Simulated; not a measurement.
# B2Co3Y, PBE: a self-consistent calculation at fixed positions

Program: an electronic-structure code (development build), plane waves with its own PAW datasets. The cell matches entry 1510627 of the Crystallography Open Database, at 1.000 times its volume per atom.

## Input

Lengths are in Å, energies in eV and positions fractional. Keys for the starting density, mixing and convergence are left out.

```yaml
crystal:
  lattice:
    - [2.510504, 4.348316, 0.0]
    - [-2.510504, 4.348316, 0.0]
    - [0.0, 0.0, 3.025004]
  atoms:
    - { symbol: B, position: [0.3333, 0.3334, 0.0] }
    - { symbol: B, position: [0.6666, 0.6667, 0.0] }
    - { symbol: Co, position: [0.5, 0.5, 0.5] }
    - { symbol: Co, position: [0.5, 0.0, 0.5] }
    - { symbol: Co, position: [0.0, 0.5, 0.5] }
    - { symbol: "Y", position: [0.0, 0.0, 0.0] }
kpoints:
  mp_grid: { grid: [4, 4, 6], shift: [0.0, 0.0, 0.0] }
magnetization:
  spin_polarized: false
scf:
  occupations: { method: fermi_dirac }
  lower_state_search: "off"
hamiltonian:
  pseudopotentials: { kind: paw }
  xc: pbe
basis:
  ecutwfc: 420
```

## Result

- Free energy: -19541.9931 eV per cell, -3256.9989 eV per atom (its zero depends on the PAW datasets)
- Energy extrapolated to zero smearing: -19541.9370 eV per cell
- Valence electrons: 68
- k-points at the start of the run: 28
- Spin: not polarised

Electrons near each atom are the smooth valence density's integral over a sphere (radii in Å: B 1.15, Co 1.39, Y 1.40). The spheres may overlap, only waves up to 11 Å⁻¹ are summed, and the values aren't ionic charges.

| Atom | Electrons |
|---|---|
| B 1 | 2.97 |
| B 2 | 2.97 |
| Co 3 | 17.36 |
| Co 4 | 17.35 |
| Co 5 | 17.35 |
| Y 6 | 8.99 |

Long-wave Fourier components of the smooth valence density, as its integral over the cell times exp(-iG·r), in electrons:

| h k l | d, Å | Re | Im |
|---|---|---|---|
| 0 1 0 | 4.348 | -9.22 | 0.00 |
| 1 0 0 | 4.348 | -9.22 | 0.00 |
| 1 1 0 | 4.348 | -9.22 | 0.00 |
| 0 0 1 | 3.025 | -29.9 | 0.00 |
| 1 -1 0 | 2.510 | -5.37 | 0.00 |
| 1 2 0 | 2.510 | -5.37 | 0.00 |
| 2 1 0 | 2.510 | -5.37 | 0.00 |
| 0 1 1 | 2.483 | 14.4 | 0.00 |
| 0 1 -1 | 2.483 | 14.4 | 0.00 |
| 1 0 1 | 2.483 | 14.4 | 0.00 |
| 1 0 -1 | 2.483 | 14.4 | 0.00 |
| 1 1 1 | 2.483 | 14.4 | 0.00 |
| 1 1 -1 | 2.483 | 14.4 | 0.00 |
| 0 2 0 | 2.174 | 33.2 | 0.00 |

This state isn't known to be the ground state.
